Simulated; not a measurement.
# SAu2, a composed functional: a self-consistent calculation at fixed positions

Program: an electronic-structure code (development build), plane waves with its own PAW datasets. The cell is a known structure type with other elements put in, at an estimated volume. It was generated, and needn't be a real material.

## Input

Lengths are in Å, energies in eV and positions fractional. Keys for the starting density, mixing and convergence are left out.

```yaml
crystal:
  lattice:
    - [0.0, 3.118865, 3.118865]
    - [3.118865, 0.0, 3.118865]
    - [3.118865, 3.118865, 0.0]
  atoms:
    - { symbol: S, position: [0.0, 0.0, 0.0] }
    - { symbol: Au, position: [0.25, 0.25, 0.25] }
    - { symbol: Au, position: [0.75, 0.75, 0.75] }
kpoints:
  mp_grid: { grid: [5, 5, 5], shift: [0.0, 0.0, 0.0] }
magnetization:
  spin_polarized: false
scf:
  occupations: { method: methfessel_paxton, width: 0.0806 }
  lower_state_search: "off"
hamiltonian:
  pseudopotentials: { kind: paw }
  xc: { exchange: r2scan, correlation: pbe }
basis:
  ecutwfc: 500
```

## Result

- Free energy: -27227.9264 eV per cell, -9075.9755 eV per atom (its zero depends on the PAW datasets)
- Energy extrapolated to zero smearing: -27227.9265 eV per cell
- Valence electrons: 44
- k-points at the start of the run: 10
- Spin: not polarised

Electrons near each atom are the smooth valence density's integral over a sphere (radii in Å: S 1.32, Au 1.40). The spheres may overlap, only waves up to 11 Å⁻¹ are summed, and the values aren't ionic charges.

| Atom | Electrons |
|---|---|
| S 1 | 5.26 |
| Au 2 | 17.73 |
| Au 3 | 17.73 |

Long-wave Fourier components of the smooth valence density, as its integral over the cell times exp(-iG·r), in electrons:

| h k l | d, Å | Re | Im |
|---|---|---|---|
| 0 0 1 | 3.601 | 3.30 | 0.00 |
| 0 1 0 | 3.601 | 3.30 | 0.00 |
| 1 0 0 | 3.601 | 3.30 | 0.00 |
| 1 1 1 | 3.601 | 3.30 | 0.00 |
| 0 1 1 | 3.119 | -21.5 | 0.00 |
| 1 0 1 | 3.119 | -21.5 | 0.00 |
| 1 1 0 | 3.119 | -21.5 | 0.00 |
| 0 1 -1 | 2.205 | 17.8 | 0.00 |
| 1 0 -1 | 2.205 | 17.8 | 0.00 |
| 1 1 2 | 2.205 | 17.8 | 0.00 |
| 1 2 1 | 2.205 | 17.8 | 0.00 |
| 1 -1 0 | 2.205 | 17.8 | 0.00 |
| 2 1 1 | 2.205 | 17.8 | 0.00 |
| 0 1 2 | 1.881 | 0.52 | 0.00 |

This state isn't known to be the ground state.
